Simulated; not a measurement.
# C3AlH4F, a composed functional: a self-consistent calculation at fixed positions

Program: an electronic-structure code (development build), plane waves with its own PAW datasets. The system is an isolated atom, molecule or cluster in a periodic box.

## Input

Lengths are in Å, energies in eV and positions fractional. Keys for the starting density, mixing and convergence are left out.

```yaml
crystal:
  lattice:
    - [13.602434, 0.0, 0.0]
    - [0.0, 10.754747, 0.0]
    - [0.0, 0.0, 10.542606]
  atoms:
    - { symbol: C, position: [0.540091818, 0.604438161, 0.564647986] }
    - { symbol: Al, position: [0.401824771, 0.563425553, 0.567074427] }
    - { symbol: C, position: [0.35350035, 0.427619266, 0.454500301] }
    - { symbol: C, position: [0.626312514, 0.626817212, 0.576306756] }
    - { symbol: H, position: [0.33113402, 0.636895717, 0.647038487] }
    - { symbol: H, position: [0.273563849, 0.421684117, 0.472670777] }
    - { symbol: H, position: [0.394075547, 0.345999212, 0.475508098] }
    - { symbol: H, position: [0.362856513, 0.463151082, 0.352961513] }
    - { symbol: F, position: [0.726436151, 0.654000788, 0.576063718] }
kpoints:
  mp_grid: { grid: [1, 1, 1], shift: [0.0, 0.0, 0.0] }
magnetization:
  spin_polarized: false
scf:
  occupations: { method: fermi_dirac, width: 0.024 }
  lower_state_search: "off"
hamiltonian:
  pseudopotentials: { kind: paw }
  xc: { exchange: r2scan, correlation: pbe }
basis:
  ecutwfc: 500
```

## Result

- Free energy: -2165.3571 eV per cell, -240.5952 eV per atom (its zero depends on the PAW datasets)
- Energy extrapolated to zero smearing: -2165.3571 eV per cell
- Valence electrons: 26
- k-points at the start of the run: 1
- Spin: not polarised

Electrons near each atom are the smooth valence density's integral over a sphere (radii in Å: C 1.06, Al 1.40, H 0.66, F 0.96). The spheres may overlap, only waves up to 11 Å⁻¹ are summed, and the values aren't ionic charges.

| Atom | Electrons |
|---|---|
| C 1 | 4.43 |
| Al 2 | 2.54 |
| C 3 | 4.43 |
| C 4 | 4.63 |
| H 5 | 0.73 |
| H 6 | 0.85 |
| H 7 | 0.91 |
| H 8 | 0.81 |
| F 9 | 6.77 |

Long-wave Fourier components of the smooth valence density, as its integral over the cell times exp(-iG·r), in electrons:

| h k l | d, Å | Re | Im |
|---|---|---|---|
| 1 0 0 | 13.602 | -14.1 | 2.77 |
| 0 1 0 | 10.755 | -18.4 | 9.34 |
| 0 0 1 | 10.543 | -22.1 | 6.10 |
| 1 1 0 | 8.436 | 1.32 | -4.28 |
| 1 -1 0 | 8.436 | 19.7 | 4.15 |
| 1 0 1 | 8.333 | 6.92 | -5.57 |
| 1 0 -1 | 8.333 | 17.1 | 0.35 |
| 0 1 1 | 7.529 | 9.13 | -11.1 |
| 0 1 -1 | 7.529 | 22.2 | -4.10 |
| 2 0 0 | 6.801 | -4.81 | 1.02 |
| 1 1 1 | 6.587 | 5.86 | 3.37 |
| 1 1 -1 | 6.587 | -7.15 | 3.80 |
| 1 -1 1 | 6.587 | -17.0 | 0.78 |
| 1 -1 -1 | 6.587 | -17.5 | -7.15 |

This state isn't known to be the ground state.
